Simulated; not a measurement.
# F6NaTi, a composed functional: a self-consistent calculation at fixed positions

Program: an electronic-structure code (development build), plane waves with its own PAW datasets. The cell is a known structure type with other elements put in, then strained and with its atoms displaced. It was generated, and needn't be a real material.

## Input

Lengths are in Å, energies in eV and positions fractional. Keys for the starting density, mixing and convergence are left out.

```yaml
crystal:
  lattice:
    - [5.38928, -0.000781, -0.00236]
    - [-2.695317, 4.633604, -0.018246]
    - [-2.696948, 1.525, 4.701272]
  atoms:
    - { symbol: F, position: [0.410087, 0.91982, 0.246512] }
    - { symbol: F, position: [0.061371, 0.24069, 0.193841] }
    - { symbol: F, position: [0.712884, 0.61477, 0.15391] }
    - { symbol: F, position: [0.610491, 0.00812, 0.835914] }
    - { symbol: F, position: [0.960828, 0.799001, 0.759507] }
    - { symbol: F, position: [0.233184, 0.424824, 0.762565] }
    - { symbol: Na, position: [0.997216, 0.985314, 0.009803] }
    - { symbol: Ti, position: [0.465755, 0.460018, 0.45444] }
kpoints:
  mp_grid: { grid: [4, 4, 4], shift: [0.5, 0.0, 0.0] }
magnetization:
  spin_polarized: false
scf:
  occupations: { method: fermi_dirac }
  lower_state_search: "off"
hamiltonian:
  pseudopotentials: { kind: paw }
  xc: { exchange: { rpbe: 0.54, slater: 0.46 }, correlation: pbe }
basis:
  ecutwfc: 420
```

## Result

- Free energy: -8729.1513 eV per cell, -1091.1439 eV per atom (its zero depends on the PAW datasets)
- Energy extrapolated to zero smearing: -8729.0065 eV per cell
- Valence electrons: 63
- k-points at the start of the run: 32
- Spin: not polarised

Electrons near each atom are the smooth valence density's integral over a sphere (radii in Å: F 0.96, Na 1.40, Ti 1.40). The spheres may overlap, only waves up to 11 Å⁻¹ are summed, and the values aren't ionic charges.

| Atom | Electrons |
|---|---|
| F 1 | 6.53 |
| F 2 | 6.59 |
| F 3 | 6.56 |
| F 4 | 6.53 |
| F 5 | 6.51 |
| F 6 | 6.49 |
| Na 7 | 9.77 |
| Ti 8 | 10.06 |

Long-wave Fourier components of the smooth valence density, as its integral over the cell times exp(-iG·r), in electrons:

| h k l | d, Å | Re | Im |
|---|---|---|---|
| 0 0 1 | 4.706 | 9.21 | -2.42 |
| 1 -1 -1 | 4.420 | 2.61 | 3.81 |
| 1 0 0 | 4.417 | 0.07 | -2.10 |
| 0 1 0 | 4.413 | 2.88 | 2.32 |
| 1 0 -1 | 3.897 | 13.8 | 0.54 |
| 1 -1 0 | 3.895 | 17.4 | 4.97 |
| 0 1 1 | 3.859 | 12.5 | 4.35 |
| 0 1 -1 | 2.819 | 15.4 | 1.01 |
| 1 -1 -2 | 2.809 | 14.0 | 0.66 |
| 1 0 1 | 2.807 | 12.1 | 9.49 |
| 2 -1 -1 | 2.695 | -2.65 | 0.11 |
| 1 -2 -1 | 2.680 | -4.25 | -4.87 |
| 1 1 0 | 2.679 | -0.54 | 2.62 |
| 1 0 -2 | 2.420 | -2.71 | 11.4 |

This state isn't known to be the ground state.
